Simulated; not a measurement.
# Te3SSn4, PBE: a self-consistent calculation at fixed positions

Program: an electronic-structure code (development build), plane waves with its own PAW datasets. The cell is a crystal's, with a point defect. It was generated, and needn't be a real material.

## Input

Lengths are in Å, energies in eV and positions fractional. Keys for the starting density, mixing and convergence are left out.

```yaml
crystal:
  lattice:
    - [-6.324485, 0.054177, 0.226348]
    - [-0.226348, -0.143638, 5.798381]
    - [2.994892, 5.962633, 2.642378]
  atoms:
    - { symbol: Te, position: [0.748797, 0.247507, 0.513568] }
    - { symbol: Te, position: [0.259349, 0.748709, 0.518283] }
    - { symbol: S, position: [0.020529, 0.503296, 0.976024] }
    - { symbol: Te, position: [0.491402, 0.008892, 0.993686] }
    - { symbol: Sn, position: [0.997309, 0.014281, 0.022256] }
    - { symbol: Sn, position: [0.488595, 0.530897, 0.980793] }
    - { symbol: Sn, position: [0.748067, 0.767985, 0.504547] }
    - { symbol: Sn, position: [0.212268, 0.280581, 0.469893] }
kpoints:
  mp_grid: { grid: [3, 4, 3], shift: [0.5, 0.0, 0.0] }
magnetization:
  spin_polarized: false
scf:
  occupations: { method: fermi_dirac }
  lower_state_search: "off"
hamiltonian:
  pseudopotentials: { kind: paw }
  xc: pbe
total_charge: 1
basis:
  ecutwfc: 420
```

## Result

- Free energy: -45949.9179 eV per cell, -5743.7397 eV per atom (its zero depends on the PAW datasets)
- Energy extrapolated to zero smearing: -45949.8790 eV per cell
- Valence electrons: 109
- k-points at the start of the run: 19
- Spin: not polarised

Electrons near each atom are the smooth valence density's integral over a sphere (radii in Å: Te 1.40, S 1.32, Sn 1.40). The spheres may overlap, only waves up to 11 Å⁻¹ are summed, and the values aren't ionic charges.

| Atom | Electrons |
|---|---|
| Te 1 | 14.10 |
| Te 2 | 14.16 |
| S 3 | 5.13 |
| Te 4 | 14.10 |
| Sn 5 | 12.01 |
| Sn 6 | 12.10 |
| Sn 7 | 12.09 |
| Sn 8 | 12.06 |

Long-wave Fourier components of the smooth valence density, as its integral over the cell times exp(-iG·r), in electrons:

| h k l | d, Å | Re | Im |
|---|---|---|---|
| 0 0 1 | 6.055 | -8.70 | 1.92 |
| 1 0 0 | 5.643 | -6.95 | -1.62 |
| 1 0 -1 | 5.550 | -8.50 | 0.86 |
| 0 1 0 | 5.321 | 7.87 | 0.66 |
| 0 1 1 | 5.120 | 6.17 | -2.35 |
| 1 1 0 | 4.432 | 8.01 | -1.14 |
| 1 -1 -1 | 4.111 | 7.92 | 1.61 |
| 1 1 -1 | 3.618 | 1.12 | -4.02 |
| 1 1 1 | 3.537 | 1.00 | 1.02 |
| 1 -1 0 | 3.480 | 0.24 | 8.23 |
| 1 0 1 | 3.432 | -9.96 | -4.62 |
| 0 1 -1 | 3.389 | 10.4 | 2.17 |
| 1 0 -2 | 3.370 | -9.62 | 3.10 |
| 1 -1 -2 | 3.327 | 1.25 | 3.16 |

This state isn't known to be the ground state.
